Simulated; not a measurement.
# Eu2P2H4Ni4, PBE: a self-consistent calculation at fixed positions

Program: an electronic-structure code (development build), plane waves with its own PAW datasets. The cell is a slab in vacuum. It was generated, and needn't be a real material.

## Input

Lengths are in Å, energies in eV and positions fractional. Keys for the starting density, mixing and convergence are left out.

```yaml
crystal:
  lattice:
    - [6.237606, 0.0, 0.0]
    - [-3.027892, 10.974761, 0.0]
    - [0.0, 0.0, 10.452103]
  atoms:
    - { symbol: Eu, position: [0.485169, 0.714856, 0.232396] }
    - { symbol: Eu, position: [0.96454, 0.729066, 0.24934] }
    - { symbol: P, position: [0.054129, 0.422821, 0.286469] }
    - { symbol: P, position: [0.405697, 0.05032, 0.190245] }
    - { symbol: H, position: [0.851532, 0.345669, 0.203053] }
    - { symbol: H, position: [0.244012, 0.111328, 0.287352] }
    - { symbol: H, position: [0.601959, 0.105435, 0.248554] }
    - { symbol: H, position: [0.227593, 0.342652, 0.205342] }
    - { symbol: Ni, position: [0.144142, 0.579322, 0.241185] }
    - { symbol: Ni, position: [0.326918, 0.896731, 0.21968] }
    - { symbol: Ni, position: [0.741789, 0.740576, 0.083152] }
    - { symbol: Ni, position: [0.418346, 0.086853, 0.03457] }
kpoints:
  mp_grid: { grid: [3, 2, 1], shift: [0.5, 0.5, 0.0] }
magnetization:
  spin_polarized: false
scf:
  occupations: { method: gaussian, width: 0.0708 }
  lower_state_search: "off"
hamiltonian:
  pseudopotentials: { kind: paw }
  xc: pbe
basis:
  ecutwfc: 420
```

## Result

- Free energy: -42436.3165 eV per cell, -3536.3597 eV per atom (its zero depends on the PAW datasets)
- Energy extrapolated to zero smearing: -42436.2524 eV per cell
- Valence electrons: 120
- k-points at the start of the run: 3
- Spin: not polarised

Electrons near each atom are the smooth valence density's integral over a sphere (radii in Å: Eu 1.40, P 1.39, H 0.66, Ni 1.38). The spheres may overlap, only waves up to 11 Å⁻¹ are summed, and the values aren't ionic charges.

| Atom | Electrons |
|---|---|
| Eu 1 | 15.36 |
| Eu 2 | 15.30 |
| P 3 | 5.51 |
| P 4 | 8.50 |
| H 5 | 0.61 |
| H 6 | 0.58 |
| H 7 | 0.77 |
| H 8 | 0.53 |
| Ni 9 | 18.64 |
| Ni 10 | 18.33 |
| Ni 11 | 17.90 |
| Ni 12 | 17.98 |

Long-wave Fourier components of the smooth valence density, as its integral over the cell times exp(-iG·r), in electrons:

| h k l | d, Å | Re | Im |
|---|---|---|---|
| 0 1 0 | 10.975 | 7.67 | 52.5 |
| 0 0 1 | 10.452 | 39.5 | -91.8 |
| 0 1 1 | 7.569 | 65.5 | 13.8 |
| 0 1 -1 | 7.569 | -32.2 | 6.57 |
| 1 0 0 | 6.013 | -12.5 | -21.8 |
| 1 -1 0 | 5.987 | -24.5 | -15.3 |
| 0 2 0 | 5.487 | -16.3 | -23.0 |
| 0 0 2 | 5.226 | -44.3 | -33.7 |
| 1 0 1 | 5.212 | -40.9 | 3.23 |
| 1 0 -1 | 5.212 | 4.02 | 1.87 |
| 1 -1 1 | 5.195 | -1.27 | 10.3 |
| 1 -1 -1 | 5.195 | 6.40 | -39.8 |
| 0 2 1 | 4.859 | -17.0 | -0.78 |
| 0 2 -1 | 4.859 | 4.46 | -28.5 |

This state isn't known to be the ground state.
